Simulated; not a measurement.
# Lu2Au2Ge2, a composed functional: a self-consistent calculation at fixed positions

Program: an electronic-structure code (development build), plane waves with its own PAW datasets. The cell is a known structure type with other elements put in, at an estimated volume. It was generated, and needn't be a real material.

## Input

Lengths are in Å, energies in eV and positions fractional. Keys for the starting density, mixing and convergence are left out.

```yaml
crystal:
  lattice:
    - [4.400948, 0.0, 0.0]
    - [-2.200474, 3.811335, 0.0]
    - [0.0, 0.0, 7.232514]
  atoms:
    - { symbol: Lu, position: [0.0, 0.0, 0.9628] }
    - { symbol: Lu, position: [0.0, 0.0, 0.4628] }
    - { symbol: Au, position: [0.3333, 0.6667, 0.25] }
    - { symbol: Au, position: [0.6666, 0.3333, 0.75] }
    - { symbol: Ge, position: [0.3333, 0.6667, 0.6705] }
    - { symbol: Ge, position: [0.6666, 0.3333, 0.1705] }
kpoints:
  mp_grid: { grid: [3, 3, 2], shift: [0, 0, 0] }
magnetization:
  spin_polarized: false
scf:
  occupations: { method: fermi_dirac }
hamiltonian:
  pseudopotentials: { kind: paw }
  xc:
    exchange: hjs_pbesol
    correlation: pbesol
    exx: { coeff: 0.18, omega: 0.19 }
basis:
  ecutwfc: 420
```

## Result

The hybrid ran on the mesh above. Its free energy and density were then corrected to a 5×5×3 mesh, by adding the change that a PBEsol run showed between the two meshes.

- Free energy: -63869.0343 eV per cell, -10644.8390 eV per atom (its zero depends on the PAW datasets)
- Valence electrons: 116
- k-points at the start of the run: 8
- Spin: not polarised

Electrons near each atom are the smooth valence density's integral over a sphere (radii in Å: Lu 1.40, Au 1.40, Ge 1.40). The spheres may overlap, only waves up to 11 Å⁻¹ are summed, and the values aren't ionic charges.

| Atom | Electrons |
|---|---|
| Lu 1 | 22.82 |
| Lu 2 | 22.82 |
| Au 3 | 18.08 |
| Au 4 | 18.08 |
| Ge 5 | 13.11 |
| Ge 6 | 13.11 |

Long-wave Fourier components of the smooth valence density, as its integral over the cell times exp(-iG·r), in electrons:

| h k l | d, Å | Re | Im |
|---|---|---|---|
| 0 1 0 | 3.811 | 13.8 | 0.00 |
| 1 0 0 | 3.811 | 13.7 | -0.01 |
| 1 -1 0 | 3.811 | 13.7 | -0.01 |
| 0 0 2 | 3.616 | -4.77 | -0.93 |
| 0 1 1 | 3.372 | 6.64 | -8.61 |
| 0 1 -1 | 3.372 | -6.64 | -8.61 |
| 1 0 1 | 3.372 | -6.63 | 8.60 |
| 1 0 -1 | 3.372 | 6.63 | 8.61 |
| 1 -1 1 | 3.372 | 6.63 | -8.60 |
| 1 -1 -1 | 3.372 | -6.63 | -8.61 |
| 0 1 2 | 2.623 | 43.1 | 21.7 |
| 0 1 -2 | 2.623 | 43.1 | -21.7 |
| 1 0 2 | 2.623 | 43.1 | 21.7 |
| 1 0 -2 | 2.623 | 43.1 | -21.7 |

This state isn't known to be the ground state.
